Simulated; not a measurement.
# GeRh, r2SCAN: a self-consistent calculation at fixed positions

Program: an electronic-structure code (development build), plane waves with its own PAW datasets. The cell is a known structure type with other elements put in, at an estimated volume. It was generated, and needn't be a real material.

## Input

Lengths are in Å, energies in eV and positions fractional. Keys for the starting density, mixing and convergence are left out.

```yaml
crystal:
  lattice:
    - [3.014536, 0.0, 0.0]
    - [0.0, 3.014536, 0.0]
    - [0.0, 0.0, 3.014536]
  atoms:
    - { symbol: Ge, position: [0.0, 0.0, 0.0] }
    - { symbol: Rh, position: [0.5, 0.5, 0.5] }
kpoints:
  mp_grid: { grid: [6, 6, 6], shift: [0.0, 0.0, 0.0] }
magnetization:
  spin_polarized: false
scf:
  occupations: { method: tetrahedron }
  lower_state_search: "off"
hamiltonian:
  pseudopotentials: { kind: paw }
  xc: r2scan
basis:
  ecutwfc: 500
```

## Result

- Free energy: -10718.6983 eV per cell, -5359.3492 eV per atom (its zero depends on the PAW datasets)
- Valence electrons: 31
- k-points at the start of the run: 20
- Spin: not polarised

Electrons near each atom are the smooth valence density's integral over a sphere (radii in Å: Ge 1.40, Rh 1.40). The spheres may overlap, only waves up to 11 Å⁻¹ are summed, and the values aren't ionic charges.

| Atom | Electrons |
|---|---|
| Ge 1 | 13.26 |
| Rh 2 | 16.64 |

Long-wave Fourier components of the smooth valence density, as its integral over the cell times exp(-iG·r), in electrons:

| h k l | d, Å | Re | Im |
|---|---|---|---|
| 0 0 1 | 3.014 | -1.14 | 0.00 |
| 0 1 0 | 3.014 | -1.14 | 0.00 |
| 1 0 0 | 3.014 | -1.14 | 0.00 |
| 0 1 1 | 2.132 | 15.0 | 0.00 |
| 0 1 -1 | 2.132 | 15.0 | 0.00 |
| 1 0 1 | 2.132 | 15.0 | 0.00 |
| 1 0 -1 | 2.132 | 15.0 | 0.00 |
| 1 1 0 | 2.132 | 15.0 | 0.00 |
| 1 -1 0 | 2.132 | 15.0 | 0.00 |
| 1 1 1 | 1.740 | 1.24 | 0.00 |
| 1 1 -1 | 1.740 | 1.24 | 0.00 |
| 1 -1 1 | 1.740 | 1.24 | 0.00 |
| 1 -1 -1 | 1.740 | 1.24 | 0.00 |
| 0 0 2 | 1.507 | 9.49 | 0.00 |

This state isn't known to be the ground state.
